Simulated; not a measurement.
# Bi3S4Br4, a composed functional: a self-consistent calculation at fixed positions

Program: an electronic-structure code (development build), plane waves with its own PAW datasets. The cell is a crystal's, with a point defect. It was generated, and needn't be a real material.

## Input

Lengths are in Å, energies in eV and positions fractional. Keys for the starting density, mixing and convergence are left out.

```yaml
crystal:
  lattice:
    - [7.8975, 0.007509, -0.063306]
    - [0.009082, 9.42402, 0.029841]
    - [-0.031653, 0.012336, 4.019419]
  atoms:
    - { symbol: Bi, position: [0.134204, 0.131626, 0.248878] }
    - { symbol: Bi, position: [0.862426, 0.866362, 0.7729] }
    - { symbol: Bi, position: [0.635181, 0.369024, 0.255004] }
    - { symbol: S, position: [0.799047, 0.036991, 0.254972] }
    - { symbol: S, position: [0.196336, 0.958895, 0.751439] }
    - { symbol: S, position: [0.295799, 0.458123, 0.251004] }
    - { symbol: S, position: [0.698281, 0.540685, 0.757705] }
    - { symbol: Br, position: [0.476715, 0.818227, 0.242364] }
    - { symbol: Br, position: [0.517284, 0.178941, 0.745884] }
    - { symbol: Br, position: [0.97949, 0.680691, 0.243215] }
    - { symbol: Br, position: [0.02063, 0.318413, 0.752542] }
kpoints:
  mp_grid: { grid: [3, 2, 5], shift: [0.5, 0.0, 0.0] }
magnetization:
  spin_polarized: false
scf:
  occupations: { method: fermi_dirac }
  lower_state_search: "off"
hamiltonian:
  pseudopotentials: { kind: paw }
  xc: { exchange: { rpbe: 0.18, slater: 0.82 }, correlation: lyp }
total_charge: -2
basis:
  ecutwfc: 420
```

## Result

- Free energy: -50299.6121 eV per cell, -4572.6920 eV per atom (its zero depends on the PAW datasets)
- Energy extrapolated to zero smearing: -50299.5078 eV per cell
- Valence electrons: 99
- k-points at the start of the run: 16
- Spin: not polarised

Electrons near each atom are the smooth valence density's integral over a sphere (radii in Å: Bi 1.40, S 1.32, Br 1.40). The spheres may overlap, only waves up to 11 Å⁻¹ are summed, and the values aren't ionic charges.

| Atom | Electrons |
|---|---|
| Bi 1 | 12.81 |
| Bi 2 | 12.80 |
| Bi 3 | 12.80 |
| S 4 | 5.33 |
| S 5 | 5.29 |
| S 6 | 5.02 |
| S 7 | 5.25 |
| Br 8 | 6.00 |
| Br 9 | 6.14 |
| Br 10 | 6.13 |
| Br 11 | 6.13 |

Long-wave Fourier components of the smooth valence density, as its integral over the cell times exp(-iG·r), in electrons:

| h k l | d, Å | Re | Im |
|---|---|---|---|
| 0 1 0 | 9.424 | 9.18 | -9.76 |
| 1 0 0 | 7.897 | 8.68 | 9.87 |
| 1 1 0 | 6.059 | 5.84 | -0.41 |
| 1 -1 0 | 6.047 | 20.1 | -12.0 |
| 0 2 0 | 4.712 | -0.55 | 11.1 |
| 1 2 0 | 4.050 | -14.6 | -7.17 |
| 1 -2 0 | 4.043 | 13.3 | 6.16 |
| 0 0 1 | 4.019 | 1.61 | -10.1 |
| 2 0 0 | 3.948 | 0.26 | -9.94 |
| 0 1 1 | 3.705 | -9.27 | 7.80 |
| 0 1 -1 | 3.688 | 11.0 | -4.56 |
| 2 1 0 | 3.644 | -22.6 | 6.93 |
| 2 -1 0 | 3.639 | 21.4 | 5.60 |
| 1 0 -1 | 3.605 | 8.08 | -5.09 |

This state isn't known to be the ground state.
